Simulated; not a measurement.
# PrIr3, HSE06: a self-consistent calculation at fixed positions

Program: an electronic-structure code (development build), plane waves with its own PAW datasets. The cell is a known structure type with other elements put in, at an estimated volume. It was generated, and needn't be a real material.

## Input

Lengths are in Å, energies in eV and positions fractional. Keys for the starting density, mixing and convergence are left out.

```yaml
crystal:
  lattice:
    - [4.25342, 0.0, 0.0]
    - [0.0, 4.25342, 0.0]
    - [0.0, 0.0, 4.25342]
  atoms:
    - { symbol: Pr, position: [0.0, 0.0, 0.0] }
    - { symbol: Ir, position: [0.0, 0.5, 0.5] }
    - { symbol: Ir, position: [0.5, 0.0, 0.5] }
    - { symbol: Ir, position: [0.5, 0.5, 0.0] }
kpoints:
  mp_grid: { grid: [3, 3, 3], shift: [0, 0, 0] }
magnetization:
  spin_polarized: false
scf:
  occupations: { method: fermi_dirac, width: 0.0283 }
hamiltonian:
  pseudopotentials: { kind: paw }
  xc: hse06
basis:
  ecutwfc: 420
```

## Result

The hybrid ran on the mesh above. Its free energy and density were then corrected to a 4×4×4 mesh, by adding the change that a PBE run showed between the two meshes.

- Free energy: -42747.5335 eV per cell, -10686.8834 eV per atom (its zero depends on the PAW datasets)
- Valence electrons: 64
- Spin: not polarised

Electrons near each atom are the smooth valence density's integral over a sphere (radii in Å: Pr 1.40, Ir 1.40). The spheres may overlap, only waves up to 11 Å⁻¹ are summed, and the values aren't ionic charges.

| Atom | Electrons |
|---|---|
| Pr 1 | 10.51 |
| Ir 2 | 15.76 |
| Ir 3 | 15.76 |
| Ir 4 | 15.76 |

Long-wave Fourier components of the smooth valence density, as the integral over the cell of the density times exp(-iG·r), in electrons:

| h k l | d, Å | Re | Im |
|---|---|---|---|
| 0 0 1 | 4.253 | -4.64 | 0.00 |
| 0 1 0 | 4.253 | -4.64 | 0.00 |
| 1 0 0 | 4.253 | -4.64 | 0.00 |
| 0 1 1 | 3.008 | -4.43 | 0.00 |
| 0 1 -1 | 3.008 | -4.43 | 0.00 |
| 1 0 1 | 3.008 | -4.43 | 0.00 |
| 1 0 -1 | 3.008 | -4.44 | 0.00 |
| 1 1 0 | 3.008 | -4.45 | 0.00 |
| 1 -1 0 | 3.008 | -4.45 | 0.00 |
| 1 1 1 | 2.456 | 27.3 | 0.00 |
| 1 1 -1 | 2.456 | 27.3 | 0.00 |
| 1 -1 1 | 2.456 | 27.3 | 0.00 |
| 1 -1 -1 | 2.456 | 27.3 | 0.00 |
| 0 0 2 | 2.127 | 21.6 | 0.00 |

This state isn't known to be the ground state. Spin polarisation was switched off, and a magnetic state may lie much lower.
